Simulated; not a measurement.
# Eu2La4, r2SCAN: a self-consistent calculation at fixed positions

Program: an electronic-structure code (development build), plane waves with its own PAW datasets. The cell is a known structure type with other elements put in, at an estimated volume. It was generated, and needn't be a real material.

## Input

Lengths are in Å, energies in eV and positions fractional. Keys for the starting density, mixing and convergence are left out.

```yaml
crystal:
  lattice:
    - [0.0, 4.456162, 4.456162]
    - [4.456162, 0.0, 4.456162]
    - [4.456162, 4.456162, 0.0]
  atoms:
    - { symbol: Eu, position: [0.0, 0.0, 0.0] }
    - { symbol: Eu, position: [0.25, 0.25, 0.25] }
    - { symbol: La, position: [0.625, 0.625, 0.625] }
    - { symbol: La, position: [0.125, 0.625, 0.625] }
    - { symbol: La, position: [0.625, 0.625, 0.125] }
    - { symbol: La, position: [0.625, 0.125, 0.625] }
kpoints:
  mp_grid: { grid: [4, 4, 4], shift: [0.0, 0.0, 0.0] }
magnetization:
  spin_polarized: false
scf:
  occupations: { method: fermi_dirac }
hamiltonian:
  pseudopotentials: { kind: paw }
  xc: r2scan
basis:
  ecutwfc: 500
```

## Result

- Free energy: -42601.6482 eV per cell, -7100.2747 eV per atom (its zero depends on the PAW datasets)
- Energy extrapolated to zero smearing: -42601.4080 eV per cell
- Valence electrons: 78
- k-points at the start of the run: 36 (the crystal's symmetry wasn't imposed)
- Spin: not polarised

Electrons near each atom are the smooth valence density's integral over a sphere (radii in Å: Eu 1.40, La 1.40). The spheres may overlap, only waves up to 11 Å⁻¹ are summed, and the values aren't ionic charges.

| Atom | Electrons |
|---|---|
| Eu 1 | 14.76 |
| Eu 2 | 14.77 |
| La 3 | 8.58 |
| La 4 | 8.58 |
| La 5 | 8.58 |
| La 6 | 8.58 |

Long-wave Fourier components of the smooth valence density, as its integral over the cell times exp(-iG·r), in electrons:

| h k l | d, Å | Re | Im |
|---|---|---|---|
| 0 0 1 | 5.146 | 2.81 | -2.82 |
| 0 1 0 | 5.146 | 2.82 | -2.81 |
| 1 0 0 | 5.146 | 2.81 | -2.82 |
| 1 1 1 | 5.146 | 2.82 | 2.81 |
| 1 2 1 | 3.151 | 20.1 | 0.00 |
| 2 1 1 | 3.151 | 20.2 | 0.01 |
| 0 1 -1 | 3.151 | 20.2 | -0.01 |
| 1 0 -1 | 3.151 | 20.1 | 0.00 |
| 1 1 2 | 3.151 | 20.2 | 0.01 |
| 1 -1 0 | 3.151 | 20.2 | 0.01 |
| 0 1 2 | 2.687 | 13.1 | 13.1 |
| 0 2 1 | 2.687 | 13.1 | 13.1 |
| 1 0 2 | 2.687 | 13.1 | 13.1 |
| 1 1 -1 | 2.687 | 13.1 | -13.1 |

This state isn't known to be the ground state.
